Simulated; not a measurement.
# KP2Rh2, a composed functional: a self-consistent calculation at fixed positions

Program: an electronic-structure code (development build), plane waves with its own PAW datasets. The cell is a crystal's, with a point defect. It was generated, and needn't be a real material.

## Input

Lengths are in Å, energies in eV and positions fractional. Keys for the starting density, mixing and convergence are left out.

```yaml
crystal:
  lattice:
    - [0.020274, 3.82758, -0.000457]
    - [3.72427, 0.020274, -0.014792]
    - [1.897001, 1.924691, -6.444542]
  atoms:
    - { symbol: K, position: [0.997889, 0.00937, 0.011387] }
    - { symbol: P, position: [0.748705, 0.241422, 0.511877] }
    - { symbol: Rh, position: [0.198156, 0.764642, 0.506757] }
    - { symbol: Rh, position: [0.368048, 0.344973, 0.282958] }
    - { symbol: P, position: [0.655007, 0.674454, 0.683617] }
kpoints:
  mp_grid: { grid: [5, 5, 3], shift: [0.5, 0.0, 0.0] }
magnetization:
  spin_polarized: false
scf:
  occupations: { method: fermi_dirac }
  lower_state_search: "off"
hamiltonian:
  pseudopotentials: { kind: paw }
  xc:
    exchange: { pbe: { weight: 1.0, kappa: 1.159, mu: 0.1521 } }
    correlation: pbe
basis:
  ecutwfc: 420
```

## Result

- Free energy: -15718.4769 eV per cell, -3143.6954 eV per atom (its zero depends on the PAW datasets)
- Energy extrapolated to zero smearing: -15718.4115 eV per cell
- Valence electrons: 53
- k-points at the start of the run: 38
- Spin: not polarised

Electrons near each atom are the smooth valence density's integral over a sphere (radii in Å: K 1.40, P 1.39, Rh 1.40). The spheres may overlap, only waves up to 11 Å⁻¹ are summed, and the values aren't ionic charges.

| Atom | Electrons |
|---|---|
| K 1 | 7.90 |
| P 2 | 5.21 |
| Rh 3 | 17.00 |
| Rh 4 | 16.57 |
| P 5 | 5.46 |

Long-wave Fourier components of the smooth valence density, as its integral over the cell times exp(-iG·r), in electrons:

| h k l | d, Å | Re | Im |
|---|---|---|---|
| 0 0 1 | 6.437 | -16.3 | -10.9 |
| 1 0 1 | 3.669 | -6.25 | 17.0 |
| 1 0 0 | 3.668 | 0.08 | -16.2 |
| 0 1 1 | 3.585 | -5.85 | -3.54 |
| 0 1 0 | 3.570 | -0.93 | 1.48 |
| 0 0 2 | 3.218 | 6.68 | 1.10 |
| 1 0 2 | 2.857 | 18.4 | -5.19 |
| 1 0 -1 | 2.856 | 11.5 | 3.51 |
| 0 1 2 | 2.824 | 16.4 | 12.4 |
| 0 1 -1 | 2.802 | 14.9 | -12.2 |
| 1 1 1 | 2.683 | 4.70 | -2.27 |
| 1 -1 0 | 2.655 | 5.21 | -4.78 |
| 1 1 2 | 2.482 | 11.9 | -7.30 |
| 1 1 0 | 2.472 | 11.2 | 9.75 |

This state isn't known to be the ground state.
